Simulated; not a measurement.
# Mg2Ga2Sb2, PBE: a self-consistent calculation at fixed positions

Program: an electronic-structure code (development build), plane waves with its own PAW datasets. The cell is a known structure type with other elements put in, at an estimated volume. It was generated, and needn't be a real material.

## Input

Lengths are in Å, energies in eV and positions fractional. Keys for the starting density, mixing and convergence are left out.

```yaml
crystal:
  lattice:
    - [4.531208, 0.0, 0.0]
    - [0.0, 4.531208, 0.0]
    - [0.0, 0.0, 7.440024]
  atoms:
    - { symbol: Mg, position: [0.0, 0.0, 0.0] }
    - { symbol: Mg, position: [0.5, 0.5, 0.0] }
    - { symbol: Ga, position: [0.5, 0.0, 0.63839] }
    - { symbol: Ga, position: [0.0, 0.5, 0.36161] }
    - { symbol: Sb, position: [0.5, 0.0, 0.22429] }
    - { symbol: Sb, position: [0.0, 0.5, 0.77571] }
kpoints:
  mp_grid: { grid: [4, 4, 3], shift: [0.5, 0.5, 0.0] }
magnetization:
  spin_polarized: false
scf:
  occupations: { method: fermi_dirac }
  lower_state_search: "off"
hamiltonian:
  pseudopotentials: { kind: paw }
  xc: pbe
basis:
  ecutwfc: 420
```

## Result

- Free energy: -24383.0821 eV per cell, -4063.8470 eV per atom (its zero depends on the PAW datasets)
- Energy extrapolated to zero smearing: -24383.0605 eV per cell
- Valence electrons: 76
- k-points at the start of the run: 6
- Spin: not polarised

Electrons near each atom are the smooth valence density's integral over a sphere (radii in Å: Mg 1.40, Ga 1.40, Sb 1.40). The spheres may overlap, only waves up to 11 Å⁻¹ are summed, and the values aren't ionic charges.

| Atom | Electrons |
|---|---|
| Mg 1 | 8.97 |
| Mg 2 | 8.97 |
| Ga 3 | 11.60 |
| Ga 4 | 11.60 |
| Sb 5 | 13.22 |
| Sb 6 | 13.22 |

Long-wave Fourier components of the smooth valence density, as its integral over the cell times exp(-iG·r), in electrons:

| h k l | d, Å | Re | Im |
|---|---|---|---|
| 0 0 1 | 7.440 | 7.29 | 0.00 |
| 0 1 1 | 3.870 | 0.00 | -5.55 |
| 0 1 -1 | 3.870 | 0.00 | 5.55 |
| 1 0 1 | 3.870 | 0.00 | 5.55 |
| 1 0 -1 | 3.870 | 0.00 | -5.55 |
| 0 0 2 | 3.720 | -7.79 | 0.00 |
| 1 1 0 | 3.204 | -22.9 | 0.00 |
| 1 -1 0 | 3.204 | -22.9 | 0.00 |
| 1 1 1 | 2.943 | 22.7 | 0.00 |
| 1 1 -1 | 2.943 | 22.7 | 0.00 |
| 1 -1 1 | 2.943 | 22.7 | 0.00 |
| 1 -1 -1 | 2.943 | 22.7 | 0.00 |
| 0 1 2 | 2.875 | 0.00 | -22.9 |
| 0 1 -2 | 2.875 | 0.00 | 22.9 |

This state isn't known to be the ground state.
